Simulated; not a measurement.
# Co2RbO6N7, RPBE: a self-consistent calculation at fixed positions

Program: an electronic-structure code (development build), plane waves with its own PAW datasets. The cell is a known structure type with other elements put in, at an estimated volume. It was generated, and needn't be a real material.

## Input

Lengths are in Å, energies in eV and positions fractional. Keys for the starting density, mixing and convergence are left out.

```yaml
crystal:
  lattice:
    - [0.0, 3.753078, 0.0]
    - [4.651467, -1.876539, 0.0]
    - [0.166873, 0.0, -9.192494]
  atoms:
    - { symbol: Co, position: [0.5833, 0.1666, 0.7589] }
    - { symbol: Co, position: [0.4167, 0.8334, 0.2411] }
    - { symbol: Rb, position: [0.0, 0.0, 0.0] }
    - { symbol: O, position: [0.6755, 0.351, 0.6058] }
    - { symbol: O, position: [0.3245, 0.649, 0.3942] }
    - { symbol: O, position: [0.3158, 0.6316, 0.1069] }
    - { symbol: O, position: [0.6842, 0.3684, 0.8931] }
    - { symbol: "N", position: [0.2728, 0.5456, 0.8967] }
    - { symbol: "N", position: [0.7272, 0.4544, 0.1033] }
    - { symbol: "N", position: [0.5, 0.0, 0.5] }
    - { symbol: "N", position: [0.8531, 0.7062, 0.7227] }
    - { symbol: "N", position: [0.1469, 0.2938, 0.2773] }
    - { symbol: O, position: [0.417, 0.834, 0.7323] }
    - { symbol: O, position: [0.583, 0.166, 0.2677] }
    - { symbol: "N", position: [0.2352, 0.4704, 0.5934] }
    - { symbol: "N", position: [0.7648, 0.5296, 0.4066] }
kpoints:
  mp_grid: { grid: [5, 4, 2], shift: [0.0, 0.0, 0.5] }
magnetization:
  spin_polarized: false
scf:
  occupations: { method: fermi_dirac }
  lower_state_search: "off"
hamiltonian:
  pseudopotentials: { kind: paw }
  xc: rpbe
basis:
  ecutwfc: 420
```

## Result

- Free energy: -19594.2296 eV per cell, -1224.6394 eV per atom (its zero depends on the PAW datasets)
- Energy extrapolated to zero smearing: -19594.0012 eV per cell
- Valence electrons: 114
- k-points at the start of the run: 20
- Spin: not polarised

Electrons near each atom are the smooth valence density's integral over a sphere (radii in Å: Co 1.39, Rb 1.40, O 0.95, N 1.02). The spheres may overlap, only waves up to 11 Å⁻¹ are summed, and the values aren't ionic charges.

| Atom | Electrons |
|---|---|
| Co 1 | 19.76 |
| Co 2 | 19.76 |
| Rb 3 | 7.63 |
| O 4 | 5.58 |
| O 5 | 5.58 |
| O 6 | 5.71 |
| O 7 | 5.71 |
| N 8 | 4.28 |
| N 9 | 4.28 |
| N 10 | 4.23 |
| N 11 | 4.26 |
| N 12 | 4.26 |
| O 13 | 5.65 |
| O 14 | 5.65 |
| N 15 | 4.21 |
| N 16 | 4.21 |

Long-wave Fourier components of the smooth valence density, as its integral over the cell times exp(-iG·r), in electrons:

| h k l | d, Å | Re | Im |
|---|---|---|---|
| 0 0 1 | 9.193 | 1.87 | 0.00 |
| 0 1 0 | 4.651 | -1.08 | 0.00 |
| 0 0 2 | 4.596 | -26.3 | 0.00 |
| 0 1 1 | 4.181 | 19.5 | 0.00 |
| 0 1 -1 | 4.120 | -15.5 | 0.00 |
| 1 0 0 | 3.480 | -33.6 | 0.00 |
| 1 -1 0 | 3.480 | -33.6 | 0.00 |
| 0 1 2 | 3.299 | -11.6 | 0.00 |
| 1 0 1 | 3.262 | -10.2 | 0.00 |
| 1 -1 -1 | 3.262 | -10.2 | 0.00 |
| 1 0 -1 | 3.248 | 21.9 | 0.00 |
| 1 -1 1 | 3.248 | 21.9 | 0.00 |
| 0 1 -2 | 3.240 | -17.5 | 0.00 |
| 0 0 3 | 3.064 | 1.28 | 0.00 |

This state isn't known to be the ground state.
